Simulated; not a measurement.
# GeAg2S4Ba, PBE: a self-consistent calculation at fixed positions

Program: an electronic-structure code (development build), plane waves with its own PAW datasets. The cell is strained, with displaced atoms. It was generated, and needn't be a real material.

## Input

Lengths are in Å, energies in eV and positions fractional. Keys for the starting density, mixing and convergence are left out.

```yaml
crystal:
  lattice:
    - [-3.54017, 3.354513, 3.706184]
    - [3.470133, -3.430386, 3.711154]
    - [3.313512, 3.203727, -3.770804]
  atoms:
    - { symbol: Ge, position: [0.509006, 0.509428, 0.016899] }
    - { symbol: Ag, position: [0.752658, 0.265028, 0.477018] }
    - { symbol: Ag, position: [0.241142, 0.760774, 0.497615] }
    - { symbol: S, position: [0.529522, 0.536368, 0.363299] }
    - { symbol: S, position: [0.499402, 0.860343, 0.03355] }
    - { symbol: S, position: [0.132359, 0.122222, 0.593727] }
    - { symbol: S, position: [0.854932, 0.458191, 0.989473] }
    - { symbol: Ba, position: [0.998263, 0.006931, 0.994333] }
kpoints:
  mp_grid: { grid: [4, 4, 4], shift: [0.0, 0.0, 0.5] }
magnetization:
  spin_polarized: false
scf:
  occupations: { method: fermi_dirac, width: 0.0164 }
  lower_state_search: "off"
hamiltonian:
  pseudopotentials: { kind: paw }
  xc: pbe
basis:
  ecutwfc: 420
```

## Result

- Free energy: -29038.3165 eV per cell, -3629.7896 eV per atom (its zero depends on the PAW datasets)
- Energy extrapolated to zero smearing: -29038.3165 eV per cell
- Valence electrons: 86
- k-points at the start of the run: 32
- Spin: not polarised

Electrons near each atom are the smooth valence density's integral over a sphere (radii in Å: Ge 1.40, Ag 1.40, S 1.32, Ba 1.40). The spheres may overlap, only waves up to 11 Å⁻¹ are summed, and the values aren't ionic charges.

| Atom | Electrons |
|---|---|
| Ge 1 | 13.78 |
| Ag 2 | 18.18 |
| Ag 3 | 18.12 |
| S 4 | 5.74 |
| S 5 | 5.60 |
| S 6 | 5.47 |
| S 7 | 5.45 |
| Ba 8 | 7.43 |

Long-wave Fourier components of the smooth valence density, as the integral over the cell of the density times exp(-iG·r), in electrons:

| h k l | d, Å | Re | Im |
|---|---|---|---|
| 1 0 -1 | 5.049 | -12.2 | -0.93 |
| 0 1 -1 | 4.959 | -7.59 | -1.55 |
| 0 1 0 | 4.953 | -8.39 | 0.62 |
| 1 -1 0 | 4.875 | -11.4 | -2.22 |
| 1 0 0 | 4.857 | -7.31 | 1.76 |
| 0 0 1 | 4.554 | -11.7 | -4.95 |
| 1 1 -1 | 3.708 | -18.9 | 3.69 |
| 1 -1 -1 | 3.385 | 31.4 | 2.71 |
| 1 -1 1 | 3.273 | 32.3 | 4.28 |
| 0 2 -1 | 2.954 | 36.0 | 1.67 |
| 2 0 -1 | 2.949 | 37.4 | 6.71 |
| 1 1 -2 | 2.915 | 35.3 | -12.5 |
| 2 -1 -1 | 2.864 | -2.46 | -5.72 |
| 1 -2 0 | 2.848 | -4.23 | 4.04 |

This state isn't known to be the ground state.
